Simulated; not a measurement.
# O9B3Ca2Na2, PBE: a self-consistent calculation at fixed positions

Program: an electronic-structure code (development build), plane waves with its own PAW datasets. The cell is a known structure type with other elements put in, at an estimated volume. It was generated, and needn't be a real material.

## Input

Lengths are in Å, energies in eV and positions fractional. Keys for the starting density, mixing and convergence are left out.

```yaml
crystal:
  lattice:
    - [-4.976642, 0.0, 0.0]
    - [0.0, -5.539166, 3.566877]
    - [0.0, 5.539166, 3.566877]
  atoms:
    - { symbol: O, position: [0.5, 0.879, 0.2752] }
    - { symbol: O, position: [0.5, 0.2752, 0.879] }
    - { symbol: O, position: [0.2747, 0.87226, 0.56374] }
    - { symbol: O, position: [0.7253, 0.56374, 0.87226] }
    - { symbol: O, position: [0.7253, 0.87226, 0.56374] }
    - { symbol: O, position: [0.2747, 0.56374, 0.87226] }
    - { symbol: B, position: [0.5, 0.8768, 0.4672] }
    - { symbol: B, position: [0.5, 0.4672, 0.8768] }
    - { symbol: O, position: [0.0, 0.0437, 0.0437] }
    - { symbol: O, position: [0.0, 0.2116, 0.4142] }
    - { symbol: O, position: [0.0, 0.4142, 0.2116] }
    - { symbol: B, position: [0.0, 0.2273, 0.2273] }
    - { symbol: Ca, position: [0.0, 0.21475, 0.78111] }
    - { symbol: Ca, position: [0.0, 0.78111, 0.21475] }
    - { symbol: Na, position: [0.5, 0.9293, 0.9293] }
    - { symbol: Na, position: [0.0, 0.6154, 0.6154] }
kpoints:
  mp_grid: { grid: [4, 3, 3], shift: [0.5, 0.5, 0.5] }
magnetization:
  spin_polarized: false
scf:
  occupations: { method: fermi_dirac, width: 0.0695 }
  lower_state_search: "off"
hamiltonian:
  pseudopotentials: { kind: paw }
  xc: pbe
basis:
  ecutwfc: 420
```

## Result

- Free energy: -12191.5670 eV per cell, -761.9729 eV per atom (its zero depends on the PAW datasets)
- Energy extrapolated to zero smearing: -12191.4746 eV per cell
- Valence electrons: 101
- k-points at the start of the run: 8
- Spin: not polarised

Electrons near each atom are the smooth valence density's integral over a sphere (radii in Å: O 0.95, B 1.15, Ca 1.40, Na 1.40). The spheres may overlap, only waves up to 11 Å⁻¹ are summed, and the values aren't ionic charges.

| Atom | Electrons |
|---|---|
| O 1 | 5.87 |
| O 2 | 5.87 |
| O 3 | 5.86 |
| O 4 | 5.86 |
| O 5 | 5.86 |
| O 6 | 5.86 |
| B 7 | 6.66 |
| B 8 | 6.66 |
| O 9 | 5.87 |
| O 10 | 5.87 |
| O 11 | 5.87 |
| B 12 | 6.65 |
| Ca 13 | 8.47 |
| Ca 14 | 8.47 |
| Na 15 | 8.32 |
| Na 16 | 8.49 |

Long-wave Fourier components of the smooth valence density, as its integral over the cell times exp(-iG·r), in electrons:

| h k l | d, Å | Re | Im |
|---|---|---|---|
| 0 0 1 | 5.998 | 6.98 | 8.68 |
| 0 1 0 | 5.998 | 6.98 | 8.68 |
| 0 1 -1 | 5.539 | -8.25 | 0.00 |
| 1 0 0 | 4.977 | 15.4 | 0.00 |
| 1 0 1 | 3.830 | -9.39 | -9.83 |
| 1 0 -1 | 3.830 | -9.39 | 9.83 |
| 1 1 0 | 3.830 | -9.39 | -9.83 |
| 1 -1 0 | 3.830 | -9.39 | 9.83 |
| 1 1 -1 | 3.702 | 9.45 | 0.00 |
| 1 -1 1 | 3.702 | 9.45 | 0.00 |
| 0 1 1 | 3.567 | -0.45 | -15.6 |
| 0 1 -2 | 3.279 | -2.33 | 8.52 |
| 0 2 -1 | 3.279 | -2.33 | -8.52 |
| 0 0 2 | 2.999 | -1.38 | 7.59 |

This state isn't known to be the ground state.
